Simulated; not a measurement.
# Th2, r2SCAN: a self-consistent calculation at fixed positions

Program: an electronic-structure code (development build), plane waves with its own PAW datasets. The cell is a known structure type with other elements put in, at an estimated volume. It was generated, and needn't be a real material.

## Input

Lengths are in Å, energies in eV and positions fractional. Keys for the starting density, mixing and convergence are left out.

```yaml
crystal:
  lattice:
    - [1.868517, 3.236363, 0.0]
    - [-1.868517, 3.236363, 0.0]
    - [0.0, 0.0, 5.866557]
  atoms:
    - { symbol: Th, position: [0.33333, 0.33334, 0.25] }
    - { symbol: Th, position: [0.66666, 0.66667, 0.75] }
kpoints:
  mp_grid: { grid: [6, 6, 3], shift: [0.0, 0.0, 0.0] }
magnetization:
  spin_polarized: false
scf:
  occupations: { method: fermi_dirac, width: 0.0211 }
  lower_state_search: "off"
hamiltonian:
  pseudopotentials: { kind: paw }
  xc: r2scan
basis:
  ecutwfc: 500
```

## Result

- Free energy: -26488.9045 eV per cell, -13244.4523 eV per atom (its zero depends on the PAW datasets)
- Energy extrapolated to zero smearing: -26488.9028 eV per cell
- Valence electrons: 24
- k-points at the start of the run: 14
- Spin: not polarised

Electrons near each atom are the smooth valence density's integral over a sphere (radii in Å: Th 1.40). The spheres may overlap, only waves up to 11 Å⁻¹ are summed, and the values aren't ionic charges.

| Atom | Electrons |
|---|---|
| Th 1 | 8.54 |
| Th 2 | 8.54 |

Long-wave Fourier components of the smooth valence density, as its integral over the cell times exp(-iG·r), in electrons:

| h k l | d, Å | Re | Im |
|---|---|---|---|
| 0 1 0 | 3.236 | -4.36 | 0.00 |
| 1 0 0 | 3.236 | -4.36 | 0.00 |
| 1 1 0 | 3.236 | -4.36 | 0.00 |
| 0 0 2 | 2.933 | -7.06 | 0.00 |
| 0 1 1 | 2.834 | -5.62 | 0.00 |
| 0 1 -1 | 2.834 | 5.62 | 0.00 |
| 1 0 1 | 2.834 | -5.62 | 0.00 |
| 1 0 -1 | 2.834 | 5.62 | 0.00 |
| 1 1 1 | 2.834 | 5.62 | 0.00 |
| 1 1 -1 | 2.834 | -5.62 | 0.00 |
| 1 0 2 | 2.173 | 1.59 | 0.00 |
| 1 0 -2 | 2.173 | 1.59 | 0.00 |
| 1 1 2 | 2.173 | 1.59 | 0.00 |
| 1 1 -2 | 2.173 | 1.59 | 0.00 |

This state isn't known to be the ground state.
